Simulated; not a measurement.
# Zn4P6Ca4Re2, r2SCAN: a self-consistent calculation at fixed positions

Program: an electronic-structure code (development build), plane waves with its own PAW datasets. The cell is a known structure type with other elements put in, at an estimated volume. It was generated, and needn't be a real material.

## Input

Lengths are in Å, energies in eV and positions fractional. Keys for the starting density, mixing and convergence are left out.

```yaml
crystal:
  lattice:
    - [2.025172, 3.507701, 0.0]
    - [-2.025172, 3.507701, 0.0]
    - [0.0, 0.0, 21.478434]
  atoms:
    - { symbol: Zn, position: [0.3333, 0.3334, 0.5421] }
    - { symbol: Zn, position: [0.6666, 0.6667, 0.0421] }
    - { symbol: Zn, position: [0.3333, 0.3334, 0.9579] }
    - { symbol: Zn, position: [0.6667, 0.6667, 0.4579] }
    - { symbol: P, position: [0.3333, 0.3334, 0.75] }
    - { symbol: P, position: [0.6666, 0.6667, 0.25] }
    - { symbol: Ca, position: [0.0, 0.0, 0.6582] }
    - { symbol: Ca, position: [0.0, 0.0, 0.1582] }
    - { symbol: Ca, position: [0.0, 0.0, 0.8418] }
    - { symbol: Ca, position: [0.0, 0.0, 0.3418] }
    - { symbol: P, position: [0.3333, 0.3334, 0.076] }
    - { symbol: P, position: [0.6666, 0.6667, 0.576] }
    - { symbol: P, position: [0.3333, 0.3334, 0.424] }
    - { symbol: P, position: [0.6667, 0.6667, 0.924] }
    - { symbol: Re, position: [0.3333, 0.3334, 0.25] }
    - { symbol: Re, position: [0.6666, 0.6667, 0.75] }
kpoints:
  mp_grid: { grid: [5, 5, 1], shift: [0.0, 0.0, 0.5] }
magnetization:
  spin_polarized: false
scf:
  occupations: { method: fermi_dirac }
  lower_state_search: "off"
hamiltonian:
  pseudopotentials: { kind: paw }
  xc: r2scan
basis:
  ecutwfc: 500
```

## Result

- Free energy: -46915.1526 eV per cell, -2932.1970 eV per atom (its zero depends on the PAW datasets)
- Energy extrapolated to zero smearing: -46915.0500 eV per cell
- Valence electrons: 148
- k-points at the start of the run: 13
- Spin: not polarised

Electrons near each atom are the smooth valence density's integral over a sphere (radii in Å: Zn 1.40, P 1.39, Ca 1.40, Re 1.40). The spheres may overlap, only waves up to 11 Å⁻¹ are summed, and the values aren't ionic charges.

| Atom | Electrons |
|---|---|
| Zn 1 | 11.35 |
| Zn 2 | 11.35 |
| Zn 3 | 11.35 |
| Zn 4 | 11.35 |
| P 5 | 5.17 |
| P 6 | 5.17 |
| Ca 7 | 8.53 |
| Ca 8 | 8.53 |
| Ca 9 | 8.53 |
| Ca 10 | 8.53 |
| P 11 | 4.65 |
| P 12 | 4.65 |
| P 13 | 4.65 |
| P 14 | 4.65 |
| Re 15 | 13.93 |
| Re 16 | 13.93 |

Long-wave Fourier components of the smooth valence density, as its integral over the cell times exp(-iG·r), in electrons:

| h k l | d, Å | Re | Im |
|---|---|---|---|
| 0 0 2 | 10.739 | -2.25 | 0.00 |
| 0 0 4 | 5.370 | 26.2 | 0.00 |
| 0 0 6 | 3.580 | -10.2 | 0.00 |
| 1 1 0 | 3.508 | -9.95 | 0.00 |
| 0 1 0 | 3.508 | -9.97 | 0.01 |
| 1 0 0 | 3.508 | -9.96 | -0.01 |
| 1 1 1 | 3.462 | 8.32 | 0.00 |
| 1 1 -1 | 3.462 | -8.31 | 0.00 |
| 0 1 1 | 3.462 | -8.31 | 0.00 |
| 0 1 -1 | 3.462 | 8.31 | 0.00 |
| 1 0 1 | 3.462 | -8.32 | -0.01 |
| 1 0 -1 | 3.462 | 8.31 | 0.00 |
| 1 1 2 | 3.334 | -16.4 | 0.00 |
| 1 1 -2 | 3.334 | -16.4 | 0.01 |

This state isn't known to be the ground state.
